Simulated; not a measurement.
# Sr4N2Br2, r2SCAN: a self-consistent calculation at fixed positions

Program: an electronic-structure code (development build), plane waves with its own PAW datasets. The cell is strained, with displaced atoms. It was generated, and needn't be a real material.

## Input

Lengths are in Å, energies in eV and positions fractional. Keys for the starting density, mixing and convergence are left out.

```yaml
crystal:
  lattice:
    - [5.771164, 3.326164, -0.000347]
    - [-1.923667, 3.326069, 0.002541]
    - [-0.0027, -2.213503, 7.133835]
  atoms:
    - { symbol: Sr, position: [0.122038, 0.304621, 0.6544] }
    - { symbol: Sr, position: [0.60002, 0.876377, 0.639536] }
    - { symbol: Sr, position: [0.407926, 0.148379, 0.304781] }
    - { symbol: Sr, position: [0.920625, 0.665688, 0.36624] }
    - { symbol: "N", position: [0.282828, 0.658999, 0.489634] }
    - { symbol: "N", position: [0.742687, 0.250067, 0.52432] }
    - { symbol: Br, position: [0.036343, 0.930316, 0.941962] }
    - { symbol: Br, position: [0.492715, 0.527691, 0.048331] }
kpoints:
  mp_grid: { grid: [3, 5, 3], shift: [0.0, 0.5, 0.5] }
magnetization:
  spin_polarized: false
scf:
  occupations: { method: fermi_dirac, width: 0.0411 }
  lower_state_search: "off"
hamiltonian:
  pseudopotentials: { kind: paw }
  xc: r2scan
basis:
  ecutwfc: 500
```

## Result

- Free energy: -20584.5697 eV per cell, -2573.0712 eV per atom (its zero depends on the PAW datasets)
- Energy extrapolated to zero smearing: -20584.5697 eV per cell
- Valence electrons: 64
- k-points at the start of the run: 23
- Spin: not polarised

Electrons near each atom are the smooth valence density's integral over a sphere (radii in Å: Sr 1.40, N 1.02, Br 1.40). The spheres may overlap, only waves up to 11 Å⁻¹ are summed, and the values aren't ionic charges.

| Atom | Electrons |
|---|---|
| Sr 1 | 8.25 |
| Sr 2 | 8.44 |
| Sr 3 | 8.30 |
| Sr 4 | 8.21 |
| N 5 | 4.88 |
| N 6 | 4.88 |
| Br 7 | 6.18 |
| Br 8 | 6.23 |

Long-wave Fourier components of the smooth valence density, as the integral over the cell of the density times exp(-iG·r), in electrons:

| h k l | d, Å | Re | Im |
|---|---|---|---|
| 0 0 1 | 7.135 | -16.9 | 0.05 |
| 1 0 0 | 6.582 | -1.85 | -2.92 |
| 1 0 -1 | 5.258 | 0.61 | -6.67 |
| 1 0 1 | 4.505 | -1.33 | 1.91 |
| 0 1 0 | 3.711 | 0.11 | 0.69 |
| 0 1 -1 | 3.709 | 0.02 | -1.52 |
| 0 0 2 | 3.567 | 6.16 | -1.97 |
| 1 0 -2 | 3.361 | -0.02 | -4.91 |
| 1 -1 0 | 3.292 | -0.02 | 0.80 |
| 2 0 0 | 3.291 | 5.50 | -1.02 |
| 1 1 -1 | 3.286 | 3.28 | -2.62 |
| 2 0 -1 | 3.180 | -6.49 | 2.11 |
| 1 -1 1 | 3.179 | -3.41 | -3.42 |
| 1 1 0 | 3.177 | -4.63 | 3.11 |

This state isn't known to be the ground state.
